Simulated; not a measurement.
# C2Sb2N8, r2SCAN: a self-consistent calculation at fixed positions

Program: an electronic-structure code (development build), plane waves with its own PAW datasets. The cell is a known structure type with other elements put in, then strained and with its atoms displaced. It was generated, and needn't be a real material.

## Input

Lengths are in Å, energies in eV and positions fractional. Keys for the starting density, mixing and convergence are left out.

```yaml
crystal:
  lattice:
    - [4.359243, 0.037256, -0.153577]
    - [0.053816, 6.501229, 0.011935]
    - [-0.468494, 0.006575, 4.870137]
  atoms:
    - { symbol: C, position: [0.7138, 0.242944, 0.126177] }
    - { symbol: C, position: [0.27296, 0.753606, 0.875363] }
    - { symbol: Sb, position: [0.200242, 0.242252, 0.694753] }
    - { symbol: Sb, position: [0.781649, 0.739203, 0.308706] }
    - { symbol: "N", position: [0.832662, 0.239682, 0.816875] }
    - { symbol: "N", position: [0.168786, 0.746597, 0.190372] }
    - { symbol: "N", position: [0.365286, 0.24747, 0.039293] }
    - { symbol: "N", position: [0.627905, 0.754562, 0.951519] }
    - { symbol: "N", position: [0.832705, 0.072766, 0.290505] }
    - { symbol: "N", position: [0.209214, 0.56422, 0.71798] }
    - { symbol: "N", position: [0.183439, 0.935227, 0.70499] }
    - { symbol: "N", position: [0.815772, 0.433447, 0.286605] }
kpoints:
  mp_grid: { grid: [4, 3, 4], shift: [0.5, 0.5, 0.5] }
magnetization:
  spin_polarized: false
scf:
  occupations: { method: fermi_dirac, width: 0.0123 }
  lower_state_search: "off"
hamiltonian:
  pseudopotentials: { kind: paw }
  xc: r2scan
basis:
  ecutwfc: 500
```

## Result

- Free energy: -16554.6030 eV per cell, -1379.5502 eV per atom (its zero depends on the PAW datasets)
- Energy extrapolated to zero smearing: -16554.6001 eV per cell
- Valence electrons: 78
- k-points at the start of the run: 24
- Spin: not polarised

Electrons near each atom are the smooth valence density's integral over a sphere (radii in Å: C 1.06, Sb 1.40, N 1.02). The spheres may overlap, only waves up to 11 Å⁻¹ are summed, and the values aren't ionic charges.

| Atom | Electrons |
|---|---|
| C 1 | 4.56 |
| C 2 | 4.51 |
| Sb 3 | 14.30 |
| Sb 4 | 14.00 |
| N 5 | 4.95 |
| N 6 | 4.87 |
| N 7 | 5.13 |
| N 8 | 5.04 |
| N 9 | 4.89 |
| N 10 | 4.85 |
| N 11 | 4.92 |
| N 12 | 4.87 |

Long-wave Fourier components of the smooth valence density, as its integral over the cell times exp(-iG·r), in electrons:

| h k l | d, Å | Re | Im |
|---|---|---|---|
| 0 1 0 | 6.500 | 0.30 | -0.28 |
| 0 0 1 | 4.851 | 3.62 | 0.23 |
| 1 0 0 | 4.324 | 9.50 | -0.27 |
| 0 1 1 | 3.896 | 14.8 | 1.07 |
| 0 1 -1 | 3.879 | -14.6 | -1.86 |
| 1 1 0 | 3.629 | -6.98 | -2.31 |
| 1 -1 0 | 3.572 | 8.49 | 0.73 |
| 1 0 -1 | 3.460 | -33.5 | -0.41 |
| 0 2 0 | 3.250 | -27.6 | -2.91 |
| 1 1 -1 | 3.068 | -1.75 | 0.55 |
| 1 -1 -1 | 3.041 | 2.21 | -0.30 |
| 1 0 1 | 3.037 | 17.3 | -0.18 |
| 1 1 1 | 2.767 | 9.91 | 1.47 |
| 1 -1 1 | 2.736 | -11.7 | 0.82 |

This state isn't known to be the ground state.
